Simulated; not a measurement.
# Mg7O8, PBE: a self-consistent calculation at fixed positions

Program: an electronic-structure code (development build), plane waves with its own PAW datasets. The cell is a crystal's, with a point defect. It was generated, and needn't be a real material.

## Input

Lengths are in Å, energies in eV and positions fractional. Keys for the starting density, mixing and convergence are left out.

```yaml
crystal:
  lattice:
    - [0.0, 4.22983602, 4.22983602]
    - [4.22983602, 0.0, 4.22983602]
    - [4.22983602, 4.22983602, 0.0]
  atoms:
    - { symbol: Mg, position: [0.0, 0.0, 0.5] }
    - { symbol: Mg, position: [0.0, 0.5, 0.0] }
    - { symbol: Mg, position: [0.0, 0.5, 0.5] }
    - { symbol: Mg, position: [0.5, 0.0, 0.0] }
    - { symbol: Mg, position: [0.5, 0.0, 0.5] }
    - { symbol: Mg, position: [0.5, 0.5, 0.0] }
    - { symbol: Mg, position: [0.5, 0.5, 0.5] }
    - { symbol: O, position: [0.25, 0.25, 0.25] }
    - { symbol: O, position: [0.252883007, 0.252883007, 0.747116993], spin: 0.3333 }
    - { symbol: O, position: [0.252883007, 0.747116993, 0.252883007], spin: 0.3333 }
    - { symbol: O, position: [0.252883007, 0.747116993, 0.747116993], spin: 0.3333 }
    - { symbol: O, position: [0.747116993, 0.252883007, 0.252883007], spin: 0.3333 }
    - { symbol: O, position: [0.747116993, 0.252883007, 0.747116993], spin: 0.3333 }
    - { symbol: O, position: [0.747116993, 0.747116993, 0.252883007], spin: 0.3333 }
    - { symbol: O, position: [0.75, 0.75, 0.75] }
kpoints:
  mp_grid: { grid: [4, 4, 4], shift: [0.0, 0.0, 0.0] }
magnetization:
  spin_polarized: true
scf:
  occupations: { method: gaussian, width: 0.0352 }
hamiltonian:
  pseudopotentials: { kind: paw }
  xc: pbe
basis:
  ecutwfc: 420
```

## Result

- Free energy: -18020.9668 eV per cell, -1201.3978 eV per atom (its zero depends on the PAW datasets)
- Energy extrapolated to zero smearing: -18020.9648 eV per cell
- Valence electrons: 118
- k-points at the start of the run: 8
- Spin: collinear
- Total spin moment of the cell: about 2.0 μB

Electrons near each atom are the smooth valence density's integral over a sphere (radii in Å: Mg 1.40, O 0.95). The spheres may overlap, only waves up to 11 Å⁻¹ are summed, and the values aren't ionic charges. The spin moments are the program's own, from other spheres that don't overlap.

| Atom | Electrons | Spin moment, μB |
|---|---|---|
| Mg 1 | 9.63 | 0.00 |
| Mg 2 | 9.63 | 0.00 |
| Mg 3 | 9.63 | 0.00 |
| Mg 4 | 9.63 | 0.00 |
| Mg 5 | 9.63 | 0.00 |
| Mg 6 | 9.63 | 0.00 |
| Mg 7 | 9.80 | 0.01 |
| O 8 | 5.77 | 0.04 |
| O 9 | 5.66 | 0.30 |
| O 10 | 5.66 | 0.30 |
| O 11 | 5.66 | 0.30 |
| O 12 | 5.66 | 0.30 |
| O 13 | 5.66 | 0.30 |
| O 14 | 5.66 | 0.30 |
| O 15 | 5.77 | 0.04 |

Long-wave Fourier components of the smooth valence density, as the integral over the cell of the density times exp(-iG·r), in electrons:

| h k l | d, Å | Re | Im |
|---|---|---|---|
| 0 0 1 | 4.884 | -8.98 | 0.00 |
| 0 1 0 | 4.884 | -8.98 | 0.00 |
| 1 0 0 | 4.884 | -8.98 | 0.00 |
| 1 1 1 | 4.884 | -8.98 | 0.00 |
| 0 1 1 | 4.230 | -8.09 | 0.00 |
| 1 0 1 | 4.230 | -8.09 | 0.00 |
| 1 1 0 | 4.230 | -8.09 | 0.00 |
| 0 1 -1 | 2.991 | -6.97 | 0.00 |
| 1 0 -1 | 2.991 | -6.97 | 0.00 |
| 1 1 2 | 2.991 | -6.97 | 0.00 |
| 1 2 1 | 2.991 | -6.97 | 0.00 |
| 1 -1 0 | 2.991 | -6.97 | 0.00 |
| 2 1 1 | 2.991 | -6.97 | 0.00 |
| 0 1 2 | 2.551 | -6.39 | 0.00 |

This state isn't known to be the ground state.
